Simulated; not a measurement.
# CoHf, HSE06: a self-consistent calculation at fixed positions

Program: an electronic-structure code (development build), plane waves with its own PAW datasets. The cell is a known structure type with other elements put in, at an estimated volume. It was generated, and needn't be a real material.

## Input

Lengths are in Å, energies in eV and positions fractional. Keys for the starting density, mixing and convergence are left out.

```yaml
crystal:
  lattice:
    - [3.277508, 0.0, 0.0]
    - [0.0, 3.277508, 0.0]
    - [0.0, 0.0, 3.277508]
  atoms:
    - { symbol: Co, position: [0.0, 0.0, 0.0] }
    - { symbol: Hf, position: [0.5, 0.5, 0.5] }
kpoints:
  mp_grid: { grid: [4, 4, 4], shift: [0, 0, 0] }
magnetization:
  spin_polarized: false
scf:
  occupations: { method: fermi_dirac }
hamiltonian:
  pseudopotentials: { kind: paw }
  xc: hse06
basis:
  ecutwfc: 420
```

## Result

The hybrid ran on the mesh above. Its free energy and density were then corrected to a 6×6×6 mesh, by adding the change that a PBE run showed between the two meshes.

- Free energy: -20845.4607 eV per cell, -10422.7304 eV per atom (its zero depends on the PAW datasets)
- Valence electrons: 43
- k-points at the start of the run: 10
- Spin: not polarised

Electrons near each atom are the smooth valence density's integral over a sphere (radii in Å: Co 1.39, Hf 1.40). The spheres may overlap, only waves up to 11 Å⁻¹ are summed, and the values aren't ionic charges.

| Atom | Electrons |
|---|---|
| Co 1 | 16.62 |
| Hf 2 | 23.81 |

Long-wave Fourier components of the smooth valence density, as its integral over the cell times exp(-iG·r), in electrons:

| h k l | d, Å | Re | Im |
|---|---|---|---|
| 0 0 1 | 3.277 | -5.03 | 0.00 |
| 0 1 0 | 3.277 | -5.03 | 0.00 |
| 1 0 0 | 3.277 | -5.03 | 0.00 |
| 0 1 1 | 2.317 | 24.9 | 0.00 |
| 0 1 -1 | 2.317 | 24.9 | 0.00 |
| 1 0 1 | 2.317 | 24.9 | 0.00 |
| 1 0 -1 | 2.317 | 24.9 | 0.00 |
| 1 1 0 | 2.317 | 24.9 | 0.00 |
| 1 -1 0 | 2.317 | 24.9 | 0.00 |
| 1 1 1 | 1.892 | -2.34 | 0.00 |
| 1 1 -1 | 1.892 | -2.34 | 0.00 |
| 1 -1 1 | 1.892 | -2.34 | 0.00 |
| 1 -1 -1 | 1.892 | -2.34 | 0.00 |
| 0 0 2 | 1.639 | 17.1 | 0.00 |

This state isn't known to be the ground state.
